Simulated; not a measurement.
# Bi4CaI3S4, r2SCAN: a self-consistent calculation at fixed positions

Program: an electronic-structure code (development build), plane waves with its own PAW datasets. The cell is a crystal's, with a point defect. It was generated, and needn't be a real material.

## Input

Lengths are in Å, energies in eV and positions fractional. Keys for the starting density, mixing and convergence are left out.

```yaml
crystal:
  lattice:
    - [8.106309, -0.31312, -0.37338]
    - [-0.375669, 10.237654, 0.058418]
    - [-0.182718, 0.023828, 4.154415]
  atoms:
    - { symbol: Bi, position: [0.135599, 0.125265, 0.266806] }
    - { symbol: Bi, position: [0.868839, 0.854015, 0.743026] }
    - { symbol: Bi, position: [0.64217, 0.372759, 0.21914] }
    - { symbol: Bi, position: [0.361238, 0.623861, 0.739494] }
    - { symbol: Ca, position: [0.48872, 0.817904, 0.241847] }
    - { symbol: I, position: [0.517244, 0.186645, 0.791616] }
    - { symbol: I, position: [0.990215, 0.68243, 0.288732] }
    - { symbol: I, position: [0.031597, 0.316369, 0.751424] }
    - { symbol: S, position: [0.837789, 0.038216, 0.259196] }
    - { symbol: S, position: [0.170027, 0.969725, 0.715935] }
    - { symbol: S, position: [0.324157, 0.464239, 0.245728] }
    - { symbol: S, position: [0.67771, 0.544253, 0.727382] }
kpoints:
  mp_grid: { grid: [3, 2, 4], shift: [0.5, 0.0, 0.0] }
magnetization:
  spin_polarized: false
scf:
  occupations: { method: fermi_dirac }
  lower_state_search: "off"
hamiltonian:
  pseudopotentials: { kind: paw }
  xc: r2scan
total_charge: 2
basis:
  ecutwfc: 500
```

## Result

- Free energy: -77693.1257 eV per cell, -6474.4271 eV per atom (its zero depends on the PAW datasets)
- Energy extrapolated to zero smearing: -77693.0897 eV per cell
- Valence electrons: 143
- k-points at the start of the run: 14
- Spin: not polarised

Electrons near each atom are the smooth valence density's integral over a sphere (radii in Å: Bi 1.40, Ca 1.40, I 1.40, S 1.32). The spheres may overlap, only waves up to 11 Å⁻¹ are summed, and the values aren't ionic charges.

| Atom | Electrons |
|---|---|
| Bi 1 | 12.73 |
| Bi 2 | 12.66 |
| Bi 3 | 12.62 |
| Bi 4 | 12.76 |
| Ca 5 | 8.25 |
| I 6 | 15.11 |
| I 7 | 15.07 |
| I 8 | 15.06 |
| S 9 | 5.26 |
| S 10 | 5.34 |
| S 11 | 5.14 |
| S 12 | 5.22 |

Long-wave Fourier components of the smooth valence density, as its integral over the cell times exp(-iG·r), in electrons:

| h k l | d, Å | Re | Im |
|---|---|---|---|
| 0 1 0 | 10.215 | -4.37 | -5.61 |
| 1 0 0 | 8.066 | 8.29 | -1.19 |
| 1 -1 0 | 6.573 | 12.7 | -6.96 |
| 1 1 0 | 6.112 | 8.11 | 6.91 |
| 0 2 0 | 5.108 | -20.3 | -5.76 |
| 1 -2 0 | 4.468 | 17.0 | -6.03 |
| 1 2 0 | 4.177 | -25.4 | 1.79 |
| 0 0 1 | 4.141 | -1.07 | 6.24 |
| 2 0 0 | 4.033 | 28.2 | -4.63 |
| 2 -1 0 | 3.850 | 33.9 | 3.39 |
| 0 1 1 | 3.846 | 7.03 | -6.40 |
| 0 1 -1 | 3.830 | -6.71 | -7.60 |
| 1 0 -1 | 3.826 | -9.87 | 7.76 |
| 2 1 0 | 3.659 | -33.5 | -3.94 |

This state isn't known to be the ground state.
